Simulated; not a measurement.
# Sc4Au3, r2SCAN: a self-consistent calculation at fixed positions

Program: an electronic-structure code (development build), plane waves with its own PAW datasets. The cell is a crystal's, with a point defect. It was generated, and needn't be a real material.

## Input

Lengths are in Å, energies in eV and positions fractional. Keys for the starting density, mixing and convergence are left out.

```yaml
crystal:
  lattice:
    - [6.694551, 3.233496, -0.077192]
    - [-0.056528, 6.580048, -0.073504]
    - [-0.02022, -0.036752, 3.408847]
  atoms:
    - { symbol: Sc, position: [0.232225, 0.1253, 0.379777] }
    - { symbol: Sc, position: [0.274126, 0.62651, 0.525585] }
    - { symbol: Sc, position: [0.738836, 0.375254, 0.5186] }
    - { symbol: Sc, position: [0.76515, 0.86385, 0.580246] }
    - { symbol: Au, position: [0.974108, 0.000696, 0.932902] }
    - { symbol: Au, position: [0.975566, 0.512972, 0.951744] }
    - { symbol: Au, position: [0.489651, 0.22288, 0.965156] }
kpoints:
  mp_grid: { grid: [3, 3, 5], shift: [0.0, 0.5, 0.0] }
magnetization:
  spin_polarized: false
scf:
  occupations: { method: fermi_dirac }
  lower_state_search: "off"
hamiltonian:
  pseudopotentials: { kind: paw }
  xc: r2scan
basis:
  ecutwfc: 500
```

## Result

- Free energy: -48056.3721 eV per cell, -6865.1960 eV per atom (its zero depends on the PAW datasets)
- Energy extrapolated to zero smearing: -48056.2746 eV per cell
- Valence electrons: 101
- k-points at the start of the run: 23
- Spin: not polarised

Electrons near each atom are the smooth valence density's integral over a sphere (radii in Å: Sc 1.40, Au 1.40). The spheres may overlap, only waves up to 11 Å⁻¹ are summed, and the values aren't ionic charges.

| Atom | Electrons |
|---|---|
| Sc 1 | 9.45 |
| Sc 2 | 9.37 |
| Sc 3 | 9.49 |
| Sc 4 | 9.75 |
| Au 5 | 18.10 |
| Au 6 | 18.03 |
| Au 7 | 18.00 |

Long-wave Fourier components of the smooth valence density, as its integral over the cell times exp(-iG·r), in electrons:

| h k l | d, Å | Re | Im |
|---|---|---|---|
| 1 0 0 | 6.722 | 16.6 | 4.42 |
| 0 1 0 | 5.949 | 2.47 | -14.7 |
| 1 1 0 | 5.869 | -1.78 | 16.4 |
| 1 -1 0 | 3.733 | 1.25 | -14.7 |
| 2 1 0 | 3.674 | -0.45 | -13.1 |
| 0 0 1 | 3.408 | 12.3 | 12.7 |
| 2 0 0 | 3.361 | 10.6 | 10.6 |
| 1 2 0 | 3.289 | 10.1 | 6.49 |
| 1 0 -1 | 3.055 | 18.8 | -3.72 |
| 1 0 1 | 3.025 | 2.18 | 7.03 |
| 1 1 -1 | 2.980 | 2.31 | 9.22 |
| 0 1 -1 | 2.976 | 6.60 | -10.6 |
| 0 2 0 | 2.975 | 11.1 | -5.90 |
| 0 1 1 | 2.939 | 0.08 | -11.4 |

This state isn't known to be the ground state.
